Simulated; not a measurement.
# Ni2Yb2In4, r2SCAN: a self-consistent calculation at fixed positions

Program: an electronic-structure code (development build), plane waves with its own PAW datasets. The cell is disordered. It was generated, and needn't be a real material.

## Input

Lengths are in Å, energies in eV and positions fractional. Keys for the starting density, mixing and convergence are left out.

```yaml
crystal:
  lattice:
    - [4.92055, 0.280126, 0.239743]
    - [-0.973924, 5.624504, -0.170812]
    - [0.208272, 0.963222, 6.846294]
  atoms:
    - { symbol: Ni, position: [0.57907, 0.115842, 0.319421] }
    - { symbol: Ni, position: [0.409759, 0.183544, 0.676306] }
    - { symbol: Yb, position: [0.078711, 0.427561, 0.403109] }
    - { symbol: Yb, position: [0.261318, 0.678358, 0.836646] }
    - { symbol: In, position: [0.891861, 0.20607, 0.827145] }
    - { symbol: In, position: [0.90423, 0.890075, 0.541949] }
    - { symbol: In, position: [0.706021, 0.521512, 0.080435] }
    - { symbol: In, position: [0.119211, 0.006362, 0.150764] }
kpoints:
  mp_grid: { grid: [4, 3, 3], shift: [0.0, 0.5, 0.5] }
magnetization:
  spin_polarized: false
scf:
  occupations: { method: fermi_dirac }
  lower_state_search: standard
hamiltonian:
  pseudopotentials: { kind: paw }
  xc: r2scan
basis:
  ecutwfc: 500
```

## Result

- Free energy: -61749.4616 eV per cell, -7718.6827 eV per atom (its zero depends on the PAW datasets)
- Energy extrapolated to zero smearing: -61749.3029 eV per cell
- Valence electrons: 136
- k-points at the start of the run: 19
- Spin: not polarised

Electrons near each atom are the smooth valence density's integral over a sphere (radii in Å: Ni 1.38, Yb 1.40, In 1.40). The spheres may overlap, only waves up to 11 Å⁻¹ are summed, and the values aren't ionic charges.

| Atom | Electrons |
|---|---|
| Ni 1 | 17.40 |
| Ni 2 | 17.38 |
| Yb 3 | 22.05 |
| Yb 4 | 22.04 |
| In 5 | 11.63 |
| In 6 | 11.60 |
| In 7 | 11.55 |
| In 8 | 11.54 |

Long-wave Fourier components of the smooth valence density, as its integral over the cell times exp(-iG·r), in electrons:

| h k l | d, Å | Re | Im |
|---|---|---|---|
| 0 0 1 | 6.847 | -10.3 | 4.27 |
| 0 1 0 | 5.636 | 2.44 | -19.0 |
| 1 0 0 | 4.877 | 9.98 | -15.5 |
| 0 1 1 | 4.616 | -16.5 | 16.6 |
| 1 0 1 | 4.172 | 12.4 | -5.95 |
| 0 1 -1 | 4.127 | 2.95 | 18.4 |
| 1 -1 0 | 3.941 | -23.5 | -0.87 |
| 1 0 -1 | 3.799 | -22.4 | 5.64 |
| 1 1 0 | 3.478 | -1.90 | 17.8 |
| 0 0 2 | 3.423 | -15.8 | 19.3 |
| 1 -1 1 | 3.416 | -1.77 | -5.06 |
| 1 -1 -1 | 3.414 | 6.79 | -4.91 |
| 1 1 1 | 3.294 | 28.6 | -8.14 |
| 0 1 2 | 3.085 | -14.5 | -5.95 |

This state isn't known to be the ground state.
